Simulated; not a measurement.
# Au12Cu2Pt2, PBE: a self-consistent calculation at fixed positions

Program: an electronic-structure code (development build), plane waves with its own PAW datasets. The cell is a known structure type with other elements put in, at an estimated volume. It was generated, and needn't be a real material.

## Input

Lengths are in Å, energies in eV and positions fractional. Keys for the starting density, mixing and convergence are left out.

```yaml
crystal:
  lattice:
    - [2.833926, 5.011188, 0.0]
    - [-5.768102, 0.0, 0.0]
    - [-2.755703, -1.609002, 10.746743]
  atoms:
    - { symbol: Au, position: [0.3632, 0.2519, 0.1264] }
    - { symbol: Au, position: [0.6368, 0.7481, 0.8736] }
    - { symbol: Cu, position: [0.0, 0.0, 0.0] }
    - { symbol: Cu, position: [0.5, 0.5, 0.5] }
    - { symbol: Au, position: [0.7091, 0.9583, 0.1262] }
    - { symbol: Au, position: [0.2909, 0.0417, 0.8738] }
    - { symbol: Au, position: [0.4627, 0.8554, 0.3741] }
    - { symbol: Au, position: [0.5373, 0.1446, 0.6259] }
    - { symbol: Au, position: [0.999, 0.5848, 0.1287] }
    - { symbol: Au, position: [0.001, 0.4152, 0.8713] }
    - { symbol: Au, position: [0.0893, 0.196, 0.3709] }
    - { symbol: Au, position: [0.9107, 0.804, 0.6291] }
    - { symbol: Au, position: [0.7561, 0.4943, 0.3735] }
    - { symbol: Au, position: [0.2439, 0.5057, 0.6265] }
    - { symbol: Pt, position: [0.7305, 0.2236, 0.25] }
    - { symbol: Pt, position: [0.2695, 0.7764, 0.75] }
kpoints:
  mp_grid: { grid: [4, 4, 2], shift: [0.0, 0.0, 0.0] }
magnetization:
  spin_polarized: false
scf:
  occupations: { method: fermi_dirac }
  lower_state_search: "off"
hamiltonian:
  pseudopotentials: { kind: paw }
  xc: pbe
basis:
  ecutwfc: 420
```

## Result

- Free energy: -196065.2354 eV per cell, -12254.0772 eV per atom (its zero depends on the PAW datasets)
- Energy extrapolated to zero smearing: -196065.1123 eV per cell
- Valence electrons: 302
- k-points at the start of the run: 20
- Spin: not polarised

Electrons near each atom are the smooth valence density's integral over a sphere (radii in Å: Au 1.40, Cu 1.40, Pt 1.40). The spheres may overlap, only waves up to 11 Å⁻¹ are summed, and the values aren't ionic charges.

| Atom | Electrons |
|---|---|
| Au 1 | 18.08 |
| Au 2 | 18.08 |
| Cu 3 | 19.57 |
| Cu 4 | 19.60 |
| Au 5 | 18.06 |
| Au 6 | 18.06 |
| Au 7 | 18.07 |
| Au 8 | 18.07 |
| Au 9 | 18.02 |
| Au 10 | 18.02 |
| Au 11 | 18.04 |
| Au 12 | 18.04 |
| Au 13 | 18.07 |
| Au 14 | 18.07 |
| Pt 15 | 18.65 |
| Pt 16 | 18.65 |

Long-wave Fourier components of the smooth valence density, as its integral over the cell times exp(-iG·r), in electrons:

| h k l | d, Å | Re | Im |
|---|---|---|---|
| 0 0 1 | 10.747 | 0.03 | 0.00 |
| 0 0 2 | 5.373 | -0.97 | 0.00 |
| 0 1 0 | 4.966 | 6.16 | 0.00 |
| 1 0 0 | 4.956 | -3.43 | 0.00 |
| 1 -1 -1 | 4.910 | -3.02 | 0.00 |
| 0 1 1 | 4.785 | -0.96 | 0.00 |
| 1 0 -1 | 4.777 | -0.83 | 0.00 |
| 1 -1 0 | 4.772 | -0.17 | 0.00 |
| 0 1 -1 | 4.274 | 72.7 | 0.00 |
| 1 0 1 | 4.267 | 73.4 | 0.00 |
| 1 -1 -2 | 4.213 | 71.9 | 0.00 |
| 1 -1 1 | 3.963 | 3.27 | 0.00 |
| 0 1 2 | 3.950 | -5.06 | 0.00 |
| 1 0 -2 | 3.946 | 1.93 | 0.00 |

This state isn't known to be the ground state.
